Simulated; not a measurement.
# CuF3, a composed functional: a self-consistent calculation at fixed positions

Program: an electronic-structure code (development build), plane waves with its own PAW datasets. The cell is a known structure type with other elements put in, at an estimated volume. It was generated, and needn't be a real material.

## Input

Lengths are in Å, energies in eV and positions fractional. Keys for the starting density, mixing and convergence are left out.

```yaml
crystal:
  lattice:
    - [3.8098686, 0.0, 0.0]
    - [0.0, 3.8098686, 0.0]
    - [0.0, 0.0, 3.8098686]
  atoms:
    - { symbol: Cu, position: [0.0, 0.0, 0.0], spin: 1.0 }
    - { symbol: F, position: [0.5, 0.0, 0.0] }
    - { symbol: F, position: [0.0, 0.5, 0.0] }
    - { symbol: F, position: [0.0, 0.0, 0.5] }
kpoints:
  mp_grid: { grid: [5, 5, 5], shift: [0, 0, 0] }
magnetization:
  spin_polarized: true
scf:
  occupations: { method: fermi_dirac }
hamiltonian:
  pseudopotentials: { kind: paw }
  xc:
    exchange: pbe
    correlation: pbe
    exx: { coeff: 0.373, omega: 0.203 }
basis:
  ecutwfc: 420
```

## Result

- Free energy: -9044.9366 eV per cell, -2261.2342 eV per atom (its zero depends on the PAW datasets)
- Energy extrapolated to zero smearing: -9044.9366 eV per cell
- Valence electrons: 40
- k-points at the start of the run: 10
- Spin: collinear
- Total spin moment of the cell: about 2.0 μB

Electrons near each atom are the smooth valence density's integral over a sphere (radii in Å: Cu 1.40, F 0.96). The spheres may overlap, only waves up to 11 Å⁻¹ are summed, and the values aren't ionic charges. The spin moments are the program's own, from other spheres that don't overlap.

| Atom | Electrons | Spin moment, μB |
|---|---|---|
| Cu 1 | 19.08 | 1.48 |
| F 2 | 6.76 | 0.17 |
| F 3 | 6.76 | 0.17 |
| F 4 | 6.76 | 0.17 |

Long-wave Fourier components of the smooth valence density, as its integral over the cell times exp(-iG·r), in electrons:

| h k l | d, Å | Re | Im |
|---|---|---|---|
| 0 0 1 | 3.810 | 21.4 | 0.00 |
| 0 1 0 | 3.810 | 21.4 | 0.00 |
| 1 0 0 | 3.810 | 21.4 | 0.00 |
| 0 1 1 | 2.694 | 8.18 | 0.00 |
| 0 1 -1 | 2.694 | 8.18 | 0.00 |
| 1 0 1 | 2.694 | 8.18 | 0.00 |
| 1 0 -1 | 2.694 | 8.18 | 0.00 |
| 1 1 0 | 2.694 | 8.18 | 0.00 |
| 1 -1 0 | 2.694 | 8.18 | 0.00 |
| 1 1 1 | 2.200 | -1.25 | 0.00 |
| 1 1 -1 | 2.200 | -1.25 | 0.00 |
| 1 -1 1 | 2.200 | -1.25 | 0.00 |
| 1 -1 -1 | 2.200 | -1.25 | 0.00 |
| 0 0 2 | 1.905 | 22.1 | 0.00 |

This state isn't known to be the ground state.
